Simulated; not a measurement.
# Bi2P4Br2Sr2, r2SCAN: a self-consistent calculation at fixed positions

Program: an electronic-structure code (development build), plane waves with its own PAW datasets. The cell is a known structure type with other elements put in, at an estimated volume. It was generated, and needn't be a real material.

## Input

Lengths are in Å, energies in eV and positions fractional. Keys for the starting density, mixing and convergence are left out.

```yaml
crystal:
  lattice:
    - [6.011391, 0.0, 0.0]
    - [3.005696, -6.683342, 0.0]
    - [0.0, 0.0, -5.884652]
  atoms:
    - { symbol: Bi, position: [0.0796, 0.8408, 0.75] }
    - { symbol: Bi, position: [0.9204, 0.1592, 0.25] }
    - { symbol: P, position: [0.247, 0.0, 0.0] }
    - { symbol: P, position: [0.753, 0.0, 0.5] }
    - { symbol: P, position: [0.753, 0.0, 0.0] }
    - { symbol: P, position: [0.247, 0.0, 0.5] }
    - { symbol: Br, position: [0.7456, 0.5088, 0.75] }
    - { symbol: Br, position: [0.2544, 0.4912, 0.25] }
    - { symbol: Sr, position: [0.3943, 0.2114, 0.75] }
    - { symbol: Sr, position: [0.6057, 0.7886, 0.25] }
kpoints:
  mp_grid: { grid: [4, 3, 3], shift: [0.5, 0.0, 0.0] }
magnetization:
  spin_polarized: false
scf:
  occupations: { method: fermi_dirac, width: 0.0694 }
  lower_state_search: "off"
hamiltonian:
  pseudopotentials: { kind: paw }
  xc: r2scan
basis:
  ecutwfc: 500
```

## Result

- Free energy: -40549.8865 eV per cell, -4054.9886 eV per atom (its zero depends on the PAW datasets)
- Energy extrapolated to zero smearing: -40549.8546 eV per cell
- Valence electrons: 84
- k-points at the start of the run: 12
- Spin: not polarised

Electrons near each atom are the smooth valence density's integral over a sphere (radii in Å: Bi 1.40, P 1.39, Br 1.40, Sr 1.40). The spheres may overlap, only waves up to 11 Å⁻¹ are summed, and the values aren't ionic charges.

| Atom | Electrons |
|---|---|
| Bi 1 | 13.36 |
| Bi 2 | 13.36 |
| P 3 | 5.07 |
| P 4 | 5.07 |
| P 5 | 5.07 |
| P 6 | 5.07 |
| Br 7 | 6.08 |
| Br 8 | 6.08 |
| Sr 9 | 8.43 |
| Sr 10 | 8.43 |

Long-wave Fourier components of the smooth valence density, as its integral over the cell times exp(-iG·r), in electrons:

| h k l | d, Å | Re | Im |
|---|---|---|---|
| 0 1 0 | 6.683 | 22.4 | 0.00 |
| 1 1 0 | 5.482 | 9.00 | 0.00 |
| 1 0 0 | 5.482 | 9.00 | 0.00 |
| 0 1 1 | 4.417 | -5.63 | 0.00 |
| 0 1 -1 | 4.417 | 5.63 | 0.00 |
| 1 1 1 | 4.011 | -8.53 | 0.00 |
| 1 1 -1 | 4.011 | 8.53 | 0.00 |
| 1 0 1 | 4.011 | 8.53 | 0.00 |
| 1 0 -1 | 4.011 | -8.53 | 0.00 |
| 1 2 0 | 3.579 | 6.53 | 0.00 |
| 1 -1 0 | 3.579 | 6.53 | 0.00 |
| 0 2 0 | 3.342 | -0.89 | 0.00 |
| 1 2 1 | 3.058 | -30.8 | 0.00 |
| 1 2 -1 | 3.058 | 30.8 | 0.00 |

This state isn't known to be the ground state.
